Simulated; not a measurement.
# Cs4Ge2As4, r2SCAN: a self-consistent calculation at fixed positions

Program: an electronic-structure code (development build), plane waves with its own PAW datasets. The cell is a known structure type with other elements put in, at an estimated volume, with no exact symmetry. It was generated, and needn't be a real material.

## Input

Lengths are in Å, energies in eV and positions fractional. Keys for the starting density, mixing and convergence are left out.

```yaml
crystal:
  lattice:
    - [-0.03950676, 0.00863479, 6.81105979]
    - [7.11439263, -3.79566808, 3.35908765]
    - [7.13221428, 3.75456658, -3.44236802]
  atoms:
    - { symbol: Cs, position: [0.346315, 0.010739, 0.698731] }
    - { symbol: Cs, position: [0.661327, 0.997573, 0.313474] }
    - { symbol: Cs, position: [0.155435, 0.702602, 0.018678] }
    - { symbol: Cs, position: [0.834626, 0.312233, 0.982077] }
    - { symbol: Ge, position: [0.252334, 0.514573, 0.49029] }
    - { symbol: Ge, position: [0.75814, 0.504107, 0.497979] }
    - { symbol: As, position: [0.336469, 0.773749, 0.42783] }
    - { symbol: As, position: [0.671477, 0.236261, 0.566916] }
    - { symbol: As, position: [0.15437, 0.431906, 0.779906] }
    - { symbol: As, position: [0.831824, 0.572038, 0.233539] }
kpoints:
  mp_grid: { grid: [4, 3, 3], shift: [0.5, 0.5, 0.5] }
magnetization:
  spin_polarized: false
scf:
  occupations: { method: fermi_dirac }
  lower_state_search: "off"
hamiltonian:
  pseudopotentials: { kind: paw }
  xc: r2scan
basis:
  ecutwfc: 500
```

## Result

- Free energy: -50812.7979 eV per cell, -5081.2798 eV per atom (its zero depends on the PAW datasets)
- Energy extrapolated to zero smearing: -50812.7948 eV per cell
- Valence electrons: 124
- k-points at the start of the run: 18
- Spin: not polarised

Electrons near each atom are the smooth valence density's integral over a sphere (radii in Å: Cs 1.40, Ge 1.40, As 1.40). The spheres may overlap, only waves up to 11 Å⁻¹ are summed, and the values aren't ionic charges.

| Atom | Electrons |
|---|---|
| Cs 1 | 6.71 |
| Cs 2 | 6.70 |
| Cs 3 | 6.71 |
| Cs 4 | 6.71 |
| Ge 5 | 12.80 |
| Ge 6 | 12.91 |
| As 7 | 14.07 |
| As 8 | 14.05 |
| As 9 | 13.98 |
| As 10 | 14.06 |

Long-wave Fourier components of the smooth valence density, as its integral over the cell times exp(-iG·r), in electrons:

| h k l | d, Å | Re | Im |
|---|---|---|---|
| 0 1 1 | 7.123 | 35.0 | -0.72 |
| 0 1 0 | 6.693 | -38.0 | 1.54 |
| 0 0 1 | 6.661 | -37.6 | -1.34 |
| 1 0 -1 | 6.173 | 2.19 | -2.55 |
| 1 1 0 | 6.117 | -0.21 | -1.69 |
| 1 0 0 | 5.066 | 1.12 | 1.23 |
| 1 1 -1 | 5.053 | -2.93 | 1.79 |
| 1 -1 -1 | 4.153 | 24.8 | 1.13 |
| 1 0 -2 | 4.131 | -26.1 | -0.14 |
| 1 2 0 | 4.112 | 24.2 | 0.15 |
| 1 1 1 | 4.104 | -23.2 | 0.14 |
| 0 2 1 | 4.031 | -24.8 | 2.73 |
| 0 1 2 | 4.011 | -23.0 | -1.84 |
| 1 -1 -2 | 3.917 | 2.75 | 1.49 |

This state isn't known to be the ground state.
